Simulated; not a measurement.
# Mn2V2, r2SCANh: a self-consistent calculation at fixed positions

Program: an electronic-structure code (development build), plane waves with its own PAW datasets. The cell is strained, with displaced atoms. It was generated, and needn't be a real material.

## Input

Lengths are in Å, energies in eV and positions fractional. Keys for the starting density, mixing and convergence are left out.

```yaml
crystal:
  lattice:
    - [2.97526, -0.02282, -2.977932]
    - [-0.002766, 2.985933, 0.020053]
    - [3.00692, 0.017287, 3.009592]
  atoms:
    - { symbol: Mn, position: [0.044322, 0.981407, 0.981977], spin: 4.5 }
    - { symbol: Mn, position: [0.505549, 0.018196, 0.488798], spin: -4.5 }
    - { symbol: V, position: [0.014482, 0.46264, 0.482687], spin: 2.0 }
    - { symbol: V, position: [0.535504, 0.525603, 0.021537], spin: -2.0 }
kpoints:
  mp_grid: { grid: [3, 4, 3], shift: [0, 0, 0] }
magnetization:
  spin_polarized: true
scf:
  occupations: { method: fermi_dirac }
hamiltonian:
  pseudopotentials: { kind: paw }
  xc: r2scanh
basis:
  ecutwfc: 500
```

## Result

The hybrid ran on the mesh above. Its free energy and density were then corrected to a 4×6×4 mesh, by adding the change that an r2SCAN run showed between the two meshes.

- Free energy: -13639.6629 eV per cell, -3409.9157 eV per atom (its zero depends on the PAW datasets)
- Valence electrons: 56
- k-points at the start of the run: 19
- Spin: collinear
- Total spin moment of the cell: about -0.4 μB

Electrons near each atom are the smooth valence density's integral over a sphere (radii in Å: Mn 1.40, V 1.40). The spheres may overlap, only waves up to 11 Å⁻¹ are summed, and the values aren't ionic charges. The spin moments are the program's own, from other spheres that don't overlap.

| Atom | Electrons | Spin moment, μB |
|---|---|---|
| Mn 1 | 14.71 | -3.28 |
| Mn 2 | 14.74 | -3.23 |
| V 3 | 12.43 | 2.23 |
| V 4 | 12.44 | 2.25 |

Long-wave Fourier components of the smooth valence density, as its integral over the cell times exp(-iG·r), in electrons:

| h k l | d, Å | Re | Im |
|---|---|---|---|
| 0 0 1 | 4.254 | -0.08 | -1.99 |
| 1 0 0 | 4.209 | -0.26 | -1.63 |
| 1 0 -1 | 2.993 | 3.43 | -2.69 |
| 1 0 1 | 2.991 | 4.46 | 1.46 |
| 0 1 0 | 2.986 | 4.30 | -0.58 |
| 0 1 1 | 2.453 | -0.33 | 6.90 |
| 1 -1 0 | 2.448 | -0.30 | -2.33 |
| 0 1 -1 | 2.435 | 0.10 | 2.77 |
| 1 1 0 | 2.423 | -0.45 | -3.73 |
| 1 -1 -1 | 2.128 | 26.5 | -5.92 |
| 0 0 2 | 2.127 | 27.4 | 2.58 |
| 1 -1 1 | 2.115 | 27.2 | -3.51 |
| 1 1 1 | 2.111 | 26.8 | -2.49 |
| 2 0 0 | 2.105 | 25.9 | -8.39 |

This state isn't known to be the ground state.
